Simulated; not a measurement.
# Pd11Tl12SiCe12, PBEsol: a self-consistent calculation at fixed positions

Program: an electronic-structure code (development build), plane waves with its own PAW datasets. The cell is a crystal's, with a point defect. It was generated, and needn't be a real material.

## Input

Lengths are in Å, energies in eV and positions fractional. Keys for the starting density, mixing and convergence are left out.

```yaml
crystal:
  lattice:
    - [3.952442, 6.882863, -4.164719]
    - [-3.842703, 6.666026, 3.90177]
    - [7.501266, -0.090122, 7.775799]
  atoms:
    - { symbol: Pd, position: [0.363168, 0.637453, 0.653918] }
    - { symbol: Pd, position: [0.155556, 0.858663, 0.882394] }
    - { symbol: Pd, position: [0.891155, 0.141915, 0.126096] }
    - { symbol: Pd, position: [0.609637, 0.393153, 0.369116] }
    - { symbol: Tl, position: [0.120064, 0.877463, 0.118493] }
    - { symbol: Tl, position: [0.616355, 0.360729, 0.615611] }
    - { symbol: Tl, position: [0.370719, 0.58604, 0.859095] }
    - { symbol: Tl, position: [0.848577, 0.113699, 0.388332] }
    - { symbol: Tl, position: [0.337302, 0.445841, 0.453588] }
    - { symbol: Tl, position: [0.081514, 0.664555, 0.714822] }
    - { symbol: Tl, position: [0.805678, 0.975195, 0.941261] }
    - { symbol: Tl, position: [0.547459, 0.213803, 0.178017] }
    - { symbol: Tl, position: [0.292904, 0.952984, 0.686008] }
    - { symbol: Tl, position: [0.061905, 0.216086, 0.950575] }
    - { symbol: Tl, position: [0.776312, 0.425336, 0.178558] }
    - { symbol: Tl, position: [0.608342, 0.67491, 0.44944] }
    - { symbol: Pd, position: [0.049917, 0.60754, 0.280916] }
    - { symbol: Si, position: [0.57124, 0.10063, 0.758821] }
    - { symbol: Pd, position: [0.337967, 0.333341, 0.995196] }
    - { symbol: Pd, position: [0.816584, 0.807476, 0.504411] }
    - { symbol: Pd, position: [0.142646, 0.203773, 0.497643] }
    - { symbol: Pd, position: [0.657917, 0.656651, 0.013101] }
    - { symbol: Pd, position: [0.405765, 0.923281, 0.265441] }
    - { symbol: Pd, position: [0.938733, 0.398527, 0.761565] }
    - { symbol: Ce, position: [0.185459, 0.802143, 0.414102] }
    - { symbol: Ce, position: [0.671012, 0.294844, 0.910123] }
    - { symbol: Ce, position: [0.430595, 0.605302, 0.162541] }
    - { symbol: Ce, position: [0.934734, 0.103502, 0.644698] }
    - { symbol: Ce, position: [0.194947, 0.18025, 0.239765] }
    - { symbol: Ce, position: [0.716607, 0.725804, 0.743083] }
    - { symbol: Ce, position: [0.428729, 0.963372, 0.957667] }
    - { symbol: Ce, position: [0.930048, 0.503869, 0.470491] }
    - { symbol: Ce, position: [0.254439, 0.297143, 0.726717] }
    - { symbol: Ce, position: [0.005871, 0.579112, 0.984171] }
    - { symbol: Ce, position: [0.784117, 0.8048, 0.219787] }
    - { symbol: Ce, position: [0.505886, 0.068209, 0.481907] }
kpoints:
  mp_grid: { grid: [2, 2, 2], shift: [0.5, 0.0, 0.5] }
magnetization:
  spin_polarized: false
scf:
  occupations: { method: gaussian, width: 0.1825 }
  lower_state_search: "off"
hamiltonian:
  pseudopotentials: { kind: paw }
  xc: pbesol
basis:
  ecutwfc: 420
```

## Result

- Free energy: -289971.1395 eV per cell, -8054.7539 eV per atom (its zero depends on the PAW datasets)
- Energy extrapolated to zero smearing: -289970.4973 eV per cell
- Valence electrons: 502
- k-points at the start of the run: 4
- Spin: not polarised

Electrons near each atom are the smooth valence density's integral over a sphere (radii in Å: Pd 1.40, Tl 1.40, Si 1.40, Ce 1.40). The spheres may overlap, only waves up to 11 Å⁻¹ are summed, and the values aren't ionic charges.

| Atom | Electrons |
|---|---|
| Pd 1 | 17.67 |
| Pd 2 | 17.47 |
| Pd 3 | 17.52 |
| Pd 4 | 17.58 |
| Tl 5 | 11.54 |
| Tl 6 | 11.46 |
| Tl 7 | 11.74 |
| Tl 8 | 11.45 |
| Tl 9 | 11.50 |
| Tl 10 | 11.57 |
| Tl 11 | 11.51 |
| Tl 12 | 11.46 |
| Tl 13 | 11.55 |
| Tl 14 | 11.53 |
| Tl 15 | 11.58 |
| Tl 16 | 11.62 |
| Pd 17 | 17.48 |
| Si 18 | 3.42 |
| Pd 19 | 17.35 |
| Pd 20 | 17.52 |
| Pd 21 | 17.42 |
| Pd 22 | 17.41 |
| Pd 23 | 17.41 |
| Pd 24 | 17.42 |
| Ce 25 | 9.39 |
| Ce 26 | 9.48 |
| Ce 27 | 9.38 |
| Ce 28 | 9.42 |
| Ce 29 | 9.41 |
| Ce 30 | 9.32 |
| Ce 31 | 9.36 |
| Ce 32 | 9.51 |
| Ce 33 | 9.47 |
| Ce 34 | 9.35 |
| Ce 35 | 9.39 |
| Ce 36 | 9.35 |

Long-wave Fourier components of the smooth valence density, as the integral over the cell of the density times exp(-iG·r), in electrons:

| h k l | d, Å | Re | Im |
|---|---|---|---|
| 0 0 1 | 10.797 | 0.27 | -9.38 |
| 1 0 0 | 8.800 | 11.0 | -8.08 |
| 0 1 0 | 8.474 | -20.4 | 2.64 |
| 1 0 -1 | 6.949 | -22.0 | -14.4 |
| 1 1 0 | 6.770 | 23.0 | -16.2 |
| 0 1 1 | 6.720 | 3.70 | -17.6 |
| 1 0 1 | 6.700 | 33.7 | 9.13 |
| 0 1 -1 | 6.613 | 19.4 | 10.5 |
| 1 1 -1 | 5.776 | 9.15 | -4.65 |
| 1 1 1 | 5.697 | 14.4 | -1.40 |
| 1 -1 0 | 5.602 | 11.4 | -8.43 |
| 0 0 2 | 5.398 | 14.9 | 9.87 |
| 1 -1 -1 | 5.045 | 16.6 | 0.10 |
| 1 -1 1 | 4.904 | -25.1 | -0.23 |

This state isn't known to be the ground state. Spin polarisation was switched off, and a magnetic state may lie much lower.
